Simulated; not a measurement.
# Ti2Sn4Cl, a composed functional: a self-consistent calculation at fixed positions

Program: an electronic-structure code (development build), plane waves with its own PAW datasets. The cell is a crystal's, with a point defect. It was generated, and needn't be a real material.

## Input

Lengths are in Å, energies in eV and positions fractional. Keys for the starting density, mixing and convergence are left out.

```yaml
crystal:
  lattice:
    - [0.050872, -0.013949, 5.903837]
    - [3.66337, -3.579814, 2.991652]
    - [3.596176, 3.563492, -2.929285]
  atoms:
    - { symbol: Ti, position: [0.31902, 0.974759, 0.622638] }
    - { symbol: Sn, position: [0.32528, 0.412712, 0.010165] }
    - { symbol: Sn, position: [0.71763, 0.99762, 0.398381] }
    - { symbol: Sn, position: [0.711189, 0.593923, 0.019204] }
    - { symbol: Ti, position: [0.7391, 0.486424, 0.491443] }
    - { symbol: Sn, position: [0.256085, 0.507516, 0.493862] }
    - { symbol: Cl, position: [0.983587, 0.001033, 0.9872] }
kpoints:
  mp_grid: { grid: [4, 4, 4], shift: [0.0, 0.0, 0.5] }
magnetization:
  spin_polarized: false
scf:
  occupations: { method: fermi_dirac }
  lower_state_search: "off"
hamiltonian:
  pseudopotentials: { kind: paw }
  xc: { exchange: { rpw86: 0.15, pbe: 0.85 }, correlation: lda }
basis:
  ecutwfc: 420
```

## Result

- Free energy: -30504.2849 eV per cell, -4357.7550 eV per atom (its zero depends on the PAW datasets)
- Energy extrapolated to zero smearing: -30504.2005 eV per cell
- Valence electrons: 87
- k-points at the start of the run: 32
- Spin: not polarised

Electrons near each atom are the smooth valence density's integral over a sphere (radii in Å: Ti 1.40, Sn 1.40, Cl 1.28). The spheres may overlap, only waves up to 11 Å⁻¹ are summed, and the values aren't ionic charges.

| Atom | Electrons |
|---|---|
| Ti 1 | 10.71 |
| Sn 2 | 12.40 |
| Sn 3 | 12.40 |
| Sn 4 | 12.43 |
| Ti 5 | 10.87 |
| Sn 6 | 12.50 |
| Cl 7 | 6.25 |

Long-wave Fourier components of the smooth valence density, as its integral over the cell times exp(-iG·r), in electrons:

| h k l | d, Å | Re | Im |
|---|---|---|---|
| 0 1 0 | 5.098 | -13.5 | 1.80 |
| 0 0 1 | 5.075 | -9.25 | -2.50 |
| 1 1 0 | 4.619 | -1.71 | 3.93 |
| 1 1 -1 | 4.557 | -9.82 | -2.57 |
| 1 0 -1 | 4.542 | -9.50 | 0.68 |
| 1 0 0 | 4.536 | -9.46 | 2.09 |
| 0 1 1 | 3.629 | -7.66 | 2.22 |
| 0 1 -1 | 3.565 | -6.46 | -3.24 |
| 2 1 -1 | 2.952 | 19.1 | -3.28 |
| 1 2 0 | 2.862 | 8.96 | -1.68 |
| 1 1 1 | 2.848 | 9.79 | -1.17 |
| 1 2 -1 | 2.831 | 9.24 | -1.55 |
| 1 -1 -1 | 2.820 | 11.7 | -1.07 |
| 1 0 -2 | 2.817 | 9.52 | -0.81 |

This state isn't known to be the ground state.
